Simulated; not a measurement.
# RuSr2H6, a composed functional: a self-consistent calculation at fixed positions

Program: an electronic-structure code (development build), plane waves with its own PAW datasets. The cell is strained, with displaced atoms. It was generated, and needn't be a real material.

## Input

Lengths are in Å, energies in eV and positions fractional. Keys for the starting density, mixing and convergence are left out.

```yaml
crystal:
  lattice:
    - [0.010059, 3.794914, 3.799856]
    - [3.798361, 0.01192, 3.797996]
    - [3.806031, 3.800724, 0.00425]
  atoms:
    - { symbol: Ru, position: [0.998746, 0.003385, 0.999635] }
    - { symbol: Sr, position: [0.250132, 0.247414, 0.252251] }
    - { symbol: Sr, position: [0.754347, 0.746452, 0.751534] }
    - { symbol: H, position: [0.779498, 0.229544, 0.217053] }
    - { symbol: H, position: [0.221848, 0.775999, 0.21909] }
    - { symbol: H, position: [0.215666, 0.775928, 0.781907] }
    - { symbol: H, position: [0.774696, 0.217355, 0.786568] }
    - { symbol: H, position: [0.227629, 0.218315, 0.774592] }
    - { symbol: H, position: [0.781003, 0.769165, 0.224388] }
kpoints:
  mp_grid: { grid: [4, 4, 4], shift: [0.5, 0.0, 0.5] }
magnetization:
  spin_polarized: false
scf:
  occupations: { method: fermi_dirac }
  lower_state_search: "off"
hamiltonian:
  pseudopotentials: { kind: paw }
  xc: { exchange: r2scan, correlation: pbesol }
basis:
  ecutwfc: 500
```

## Result

- Free energy: -13125.7123 eV per cell, -1458.4125 eV per atom (its zero depends on the PAW datasets)
- Energy extrapolated to zero smearing: -13125.7123 eV per cell
- Valence electrons: 42
- k-points at the start of the run: 32
- Spin: not polarised

Electrons near each atom are the smooth valence density's integral over a sphere (radii in Å: Ru 1.40, Sr 1.40, H 0.66). The spheres may overlap, only waves up to 11 Å⁻¹ are summed, and the values aren't ionic charges.

| Atom | Electrons |
|---|---|
| Ru 1 | 15.78 |
| Sr 2 | 8.02 |
| Sr 3 | 8.02 |
| H 4 | 0.72 |
| H 5 | 0.72 |
| H 6 | 0.72 |
| H 7 | 0.73 |
| H 8 | 0.72 |
| H 9 | 0.71 |

Long-wave Fourier components of the smooth valence density, as its integral over the cell times exp(-iG·r), in electrons:

| h k l | d, Å | Re | Im |
|---|---|---|---|
| 1 1 1 | 4.393 | 13.4 | -0.13 |
| 0 0 1 | 4.386 | 13.6 | 0.02 |
| 1 0 0 | 4.377 | 13.7 | 0.10 |
| 0 1 0 | 4.374 | 13.4 | -0.26 |
| 0 1 1 | 3.797 | 1.67 | -0.22 |
| 1 1 0 | 3.797 | 1.66 | -0.20 |
| 1 0 1 | 3.792 | 1.69 | 0.43 |
| 1 1 2 | 2.689 | 15.5 | -0.20 |
| 1 2 1 | 2.686 | 15.4 | -0.18 |
| 2 1 1 | 2.685 | 15.4 | -0.19 |
| 1 0 -1 | 2.684 | 15.4 | 0.09 |
| 0 1 -1 | 2.681 | 15.4 | -0.08 |
| 1 -1 0 | 2.677 | 15.4 | -0.13 |
| 1 2 2 | 2.293 | 6.86 | -0.19 |

This state isn't known to be the ground state.
